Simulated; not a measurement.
# S2Cs4, a composed functional: a self-consistent calculation at fixed positions

Program: an electronic-structure code (development build), plane waves with its own PAW datasets. The cell is a known structure type with other elements put in, at an estimated volume. It was generated, and needn't be a real material.

## Input

Lengths are in Å, energies in eV and positions fractional. Keys for the starting density, mixing and convergence are left out.

```yaml
crystal:
  lattice:
    - [6.256013, 0.0, 0.0]
    - [-3.128006, 5.417869, 0.0]
    - [0.0, 0.0, 8.459261]
  atoms:
    - { symbol: S, position: [0.3333, 0.6667, 0.25] }
    - { symbol: S, position: [0.6666, 0.3333, 0.75] }
    - { symbol: Cs, position: [0.0, 0.0, 0.0] }
    - { symbol: Cs, position: [0.0, 0.0, 0.5] }
    - { symbol: Cs, position: [0.6667, 0.3333, 0.25] }
    - { symbol: Cs, position: [0.3334, 0.6667, 0.75] }
kpoints:
  mp_grid: { grid: [2, 2, 2], shift: [0, 0, 0] }
magnetization:
  spin_polarized: false
scf:
  occupations: { method: fermi_dirac }
hamiltonian:
  pseudopotentials: { kind: paw }
  xc:
    exchange: pbe
    correlation: pbe
    exx: { coeff: 0.155, omega: 0.237 }
basis:
  ecutwfc: 420
```

## Result

The hybrid ran on the mesh above. Its free energy and density were then corrected to a 4×4×2 mesh, by adding the change that a PBE run showed between the two meshes.

- Free energy: -24505.4006 eV per cell, -4084.2334 eV per atom (its zero depends on the PAW datasets)
- Valence electrons: 48
- k-points at the start of the run: 6
- Spin: not polarised

Electrons near each atom are the smooth valence density's integral over a sphere (radii in Å: S 1.32, Cs 1.40). The spheres may overlap, only waves up to 11 Å⁻¹ are summed, and the values aren't ionic charges.

| Atom | Electrons |
|---|---|
| S 1 | 5.13 |
| S 2 | 5.13 |
| Cs 3 | 6.67 |
| Cs 4 | 6.67 |
| Cs 5 | 6.68 |
| Cs 6 | 6.68 |

Long-wave Fourier components of the smooth valence density, as its integral over the cell times exp(-iG·r), in electrons:

| h k l | d, Å | Re | Im |
|---|---|---|---|
| 0 1 0 | 5.418 | 0.86 | 0.00 |
| 1 0 0 | 5.418 | 0.85 | 0.00 |
| 1 -1 0 | 5.418 | 0.85 | 0.00 |
| 0 1 1 | 4.562 | -1.35 | 0.00 |
| 0 1 -1 | 4.562 | 1.35 | 0.00 |
| 1 0 1 | 4.562 | 1.34 | -0.01 |
| 1 0 -1 | 4.562 | -1.34 | 0.01 |
| 1 -1 1 | 4.562 | -1.34 | 0.01 |
| 1 -1 -1 | 4.562 | 1.34 | -0.01 |
| 0 0 2 | 4.230 | -8.54 | 0.00 |
| 0 1 2 | 3.334 | 14.0 | 0.00 |
| 0 1 -2 | 3.334 | 14.0 | 0.00 |
| 1 0 2 | 3.334 | 14.0 | 0.00 |
| 1 0 -2 | 3.334 | 14.0 | 0.00 |

This state isn't known to be the ground state.
